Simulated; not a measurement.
# Hf3Ba, PBE: a self-consistent calculation at fixed positions

Program: an electronic-structure code (development build), plane waves with its own PAW datasets. The cell is a known structure type with other elements put in, then strained and with its atoms displaced. It was generated, and needn't be a real material.

## Input

Lengths are in Å, energies in eV and positions fractional. Keys for the starting density, mixing and convergence are left out.

```yaml
crystal:
  lattice:
    - [4.598825, 0.020229, -0.010292]
    - [0.020229, 4.584853, -0.033329]
    - [-0.010292, -0.033329, 4.79289]
  atoms:
    - { symbol: Hf, position: [0.924443, 0.488386, 0.493823] }
    - { symbol: Hf, position: [0.477686, 0.883763, 0.451916] }
    - { symbol: Hf, position: [0.510701, 0.498303, 0.983529] }
    - { symbol: Ba, position: [0.997459, 0.052552, 0.970279] }
kpoints:
  mp_grid: { grid: [4, 4, 4], shift: [0.0, 0.0, 0.0] }
magnetization:
  spin_polarized: false
scf:
  occupations: { method: fermi_dirac }
  lower_state_search: "off"
hamiltonian:
  pseudopotentials: { kind: paw }
  xc: pbe
basis:
  ecutwfc: 420
```

## Result

- Free energy: -53110.0213 eV per cell, -13277.5053 eV per atom (its zero depends on the PAW datasets)
- Energy extrapolated to zero smearing: -53109.9393 eV per cell
- Valence electrons: 88
- k-points at the start of the run: 36
- Spin: not polarised

Electrons near each atom are the smooth valence density's integral over a sphere (radii in Å: Hf 1.40, Ba 1.40). The spheres may overlap, only waves up to 11 Å⁻¹ are summed, and the values aren't ionic charges.

| Atom | Electrons |
|---|---|
| Hf 1 | 24.05 |
| Hf 2 | 24.04 |
| Hf 3 | 24.04 |
| Ba 4 | 7.64 |

Long-wave Fourier components of the smooth valence density, as its integral over the cell times exp(-iG·r), in electrons:

| h k l | d, Å | Re | Im |
|---|---|---|---|
| 0 0 1 | 4.793 | -14.7 | -3.91 |
| 1 0 0 | 4.599 | -17.5 | 8.48 |
| 0 1 0 | 4.584 | -21.2 | 10.7 |
| 0 1 -1 | 3.337 | -13.2 | -7.37 |
| 1 0 -1 | 3.325 | -12.7 | -8.37 |
| 1 0 1 | 3.311 | -13.9 | -1.03 |
| 0 1 1 | 3.289 | -5.37 | -16.4 |
| 1 1 0 | 3.261 | -5.35 | -25.8 |
| 1 -1 0 | 3.232 | -9.95 | 2.88 |
| 1 1 -1 | 2.713 | 46.0 | 12.7 |
| 1 -1 1 | 2.689 | 48.1 | 4.02 |
| 1 1 1 | 2.680 | 38.1 | 24.0 |
| 1 -1 -1 | 2.671 | 43.1 | -9.20 |
| 0 0 2 | 2.396 | 42.5 | 13.1 |

This state isn't known to be the ground state.
